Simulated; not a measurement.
# RuLi, a composed functional: a self-consistent calculation at fixed positions

Program: an electronic-structure code (development build), plane waves with its own PAW datasets. The cell is a known structure type with other elements put in, then strained and with its atoms displaced. It was generated, and needn't be a real material.

## Input

Lengths are in Å, energies in eV and positions fractional. Keys for the starting density, mixing and convergence are left out.

```yaml
crystal:
  lattice:
    - [3.068174, 0.032057, 0.016083]
    - [0.032057, 3.011, 0.039033]
    - [0.016083, 0.039033, 2.838761]
  atoms:
    - { symbol: Ru, position: [0.014594, 0.068578, 0.012215] }
    - { symbol: Li, position: [0.463484, 0.617101, 0.50935] }
kpoints:
  mp_grid: { grid: [4, 4, 4], shift: [0, 0, 0] }
magnetization:
  spin_polarized: false
scf:
  occupations: { method: gaussian, width: 0.0357 }
hamiltonian:
  pseudopotentials: { kind: paw }
  xc: { preset: r2scan0, exx: 0.118 }
basis:
  ecutwfc: 500
```

## Result

The hybrid ran on the mesh above. Its free energy and density were then corrected to a 6×6×6 mesh, by adding the change that an r2SCAN run showed between the two meshes.

- Free energy: -6093.3121 eV per cell, -3046.6561 eV per atom (its zero depends on the PAW datasets)
- Valence electrons: 19
- k-points at the start of the run: 36
- Spin: not polarised

Electrons near each atom are the smooth valence density's integral over a sphere (radii in Å: Ru 1.40, Li 1.40). The spheres may overlap, only waves up to 11 Å⁻¹ are summed, and the values aren't ionic charges.

| Atom | Electrons |
|---|---|
| Ru 1 | 14.96 |
| Li 2 | 3.52 |

Long-wave Fourier components of the smooth valence density, as its integral over the cell times exp(-iG·r), in electrons:

| h k l | d, Å | Re | Im |
|---|---|---|---|
| 1 0 0 | 3.067 | 7.90 | -1.35 |
| 0 1 0 | 3.010 | 7.36 | -2.74 |
| 0 0 1 | 2.838 | 7.29 | -0.59 |
| 1 1 0 | 2.171 | 7.07 | -4.04 |
| 1 -1 0 | 2.126 | 6.84 | 3.36 |
| 1 0 1 | 2.094 | 7.63 | -0.78 |
| 0 1 1 | 2.093 | 6.50 | -4.11 |
| 1 0 -1 | 2.072 | 7.57 | 0.34 |
| 0 1 -1 | 2.038 | 6.75 | -3.00 |
| 1 1 1 | 1.747 | 2.56 | -1.81 |
| 1 -1 -1 | 1.711 | 3.22 | 0.60 |
| 1 1 -1 | 1.703 | 2.64 | -1.26 |
| 1 -1 1 | 1.692 | 3.22 | 0.05 |
| 2 0 0 | 1.534 | 4.35 | -0.05 |

This state isn't known to be the ground state.
